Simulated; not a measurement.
# PrRh2Si2, a composed functional: a self-consistent calculation at fixed positions

Program: an electronic-structure code (development build), plane waves with its own PAW datasets. The cell is a known structure type with other elements put in, at an estimated volume. It was generated, and needn't be a real material.

## Input

Lengths are in Å, energies in eV and positions fractional. Keys for the starting density, mixing and convergence are left out.

```yaml
crystal:
  lattice:
    - [0.0, 4.032229, 0.0]
    - [4.032229, 0.0, 0.0]
    - [2.016114, 2.016114, -5.026144]
  atoms:
    - { symbol: Pr, position: [0.0, 0.0, 0.0] }
    - { symbol: Rh, position: [0.75, 0.25, 0.5] }
    - { symbol: Rh, position: [0.25, 0.75, 0.5] }
    - { symbol: Si, position: [0.375, 0.375, 0.25] }
    - { symbol: Si, position: [0.625, 0.625, 0.75] }
kpoints:
  mp_grid: { grid: [3, 3, 2], shift: [0, 0, 0] }
magnetization:
  spin_polarized: false
scf:
  occupations: { method: gaussian, width: 0.1054 }
hamiltonian:
  pseudopotentials: { kind: paw }
  xc:
    exchange: hjs_pbesol
    correlation: pbesol
    exx: { coeff: 0.288, omega: 0.243 }
basis:
  ecutwfc: 420
```

## Result

The hybrid ran on the mesh above. Its free energy and density were then corrected to a 5×5×4 mesh, by adding the change that a PBEsol run showed between the two meshes.

- Free energy: -20854.4598 eV per cell, -4170.8920 eV per atom (its zero depends on the PAW datasets)
- Valence electrons: 55
- Spin: not polarised

Electrons near each atom are the smooth valence density's integral over a sphere (radii in Å: Pr 1.40, Rh 1.40, Si 1.40). The spheres may overlap, only waves up to 11 Å⁻¹ are summed, and the values aren't ionic charges.

| Atom | Electrons |
|---|---|
| Pr 1 | 10.42 |
| Rh 2 | 16.67 |
| Rh 3 | 16.67 |
| Si 4 | 3.93 |
| Si 5 | 3.93 |

Long-wave Fourier components of the smooth valence density, as its integral over the cell times exp(-iG·r), in electrons:

| h k l | d, Å | Re | Im |
|---|---|---|---|
| 0 0 1 | 5.026 | -19.3 | 0.00 |
| 0 1 0 | 3.742 | 4.80 | 0.00 |
| 0 1 1 | 3.742 | 4.80 | 0.00 |
| 1 0 0 | 3.742 | 4.80 | 0.00 |
| 1 0 1 | 3.742 | 4.81 | 0.00 |
| 1 1 1 | 2.851 | -13.6 | 0.00 |
| 1 -1 0 | 2.851 | -13.6 | 0.00 |
| 0 1 2 | 2.577 | 5.17 | 0.00 |
| 0 1 -1 | 2.577 | 5.17 | 0.00 |
| 1 0 2 | 2.577 | 5.20 | 0.00 |
| 1 0 -1 | 2.577 | 5.20 | 0.00 |
| 0 0 2 | 2.513 | 20.8 | 0.00 |
| 1 1 2 | 2.480 | 21.7 | 0.00 |
| 1 -1 1 | 2.480 | 21.7 | 0.00 |

A later search on this cell and these settings reached a state 76 meV per atom lower, so the state above isn't the ground state.
